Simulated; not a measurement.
# Si6Cr3, r2SCAN: a self-consistent calculation at fixed positions

Program: an electronic-structure code (development build), plane waves with its own PAW datasets. The cell is strained, with displaced atoms. It was generated, and needn't be a real material.

## Input

Lengths are in Å, energies in eV and positions fractional. Keys for the starting density, mixing and convergence are left out.

```yaml
crystal:
  lattice:
    - [2.031138, 3.955576, 0.046074]
    - [-2.332744, 4.129708, 0.072062]
    - [-0.03737, 0.098082, 6.202364]
  atoms:
    - { symbol: Si, position: [0.159783, 0.172473, 0.977869] }
    - { symbol: Si, position: [0.846126, 0.321019, 0.673434] }
    - { symbol: Si, position: [0.657205, 0.172979, 0.353575] }
    - { symbol: Si, position: [0.843288, 0.859343, 0.996793] }
    - { symbol: Si, position: [0.166945, 0.684576, 0.680187] }
    - { symbol: Si, position: [0.365993, 0.826955, 0.322266] }
    - { symbol: Cr, position: [0.488404, 0.482946, 0.997716] }
    - { symbol: Cr, position: [0.502215, 0.994227, 0.651813] }
    - { symbol: Cr, position: [0.981289, 0.498815, 0.329765] }
kpoints:
  mp_grid: { grid: [5, 5, 3], shift: [0.5, 0.5, 0.0] }
magnetization:
  spin_polarized: false
scf:
  occupations: { method: cold, width: 0.0834 }
  lower_state_search: "off"
hamiltonian:
  pseudopotentials: { kind: paw }
  xc: r2scan
basis:
  ecutwfc: 500
```

## Result

- Free energy: -13983.0392 eV per cell, -1553.6710 eV per atom (its zero depends on the PAW datasets)
- Energy extrapolated to zero smearing: -13983.0392 eV per cell
- Valence electrons: 66
- k-points at the start of the run: 38
- Spin: not polarised

Electrons near each atom are the smooth valence density's integral over a sphere (radii in Å: Si 1.40, Cr 1.40). The spheres may overlap, only waves up to 11 Å⁻¹ are summed, and the values aren't ionic charges.

| Atom | Electrons |
|---|---|
| Si 1 | 3.95 |
| Si 2 | 4.04 |
| Si 3 | 3.89 |
| Si 4 | 3.92 |
| Si 5 | 3.93 |
| Si 6 | 3.85 |
| Cr 7 | 14.05 |
| Cr 8 | 14.09 |
| Cr 9 | 13.88 |

Long-wave Fourier components of the smooth valence density, as the integral over the cell of the density times exp(-iG·r), in electrons:

| h k l | d, Å | Re | Im |
|---|---|---|---|
| 0 0 1 | 6.200 | -0.58 | 0.16 |
| 1 1 0 | 4.032 | -8.93 | 0.27 |
| 0 1 0 | 3.961 | -8.62 | -1.07 |
| 1 0 0 | 3.714 | -9.08 | 0.71 |
| 1 1 1 | 3.427 | 17.5 | 3.71 |
| 0 1 1 | 3.375 | -9.85 | 13.8 |
| 1 1 -1 | 3.335 | 19.2 | 1.64 |
| 0 1 -1 | 3.302 | -9.56 | -16.0 |
| 1 0 1 | 3.193 | -6.08 | -15.7 |
| 1 0 -1 | 3.179 | -8.33 | 12.4 |
| 0 0 2 | 3.100 | 1.11 | -0.10 |
| 1 1 2 | 2.494 | 14.9 | 3.35 |
| 0 1 2 | 2.470 | -5.28 | -15.2 |
| 1 1 -2 | 2.423 | 13.3 | 1.29 |

This state isn't known to be the ground state. Spin polarisation was switched off, and a magnetic state may lie much lower.
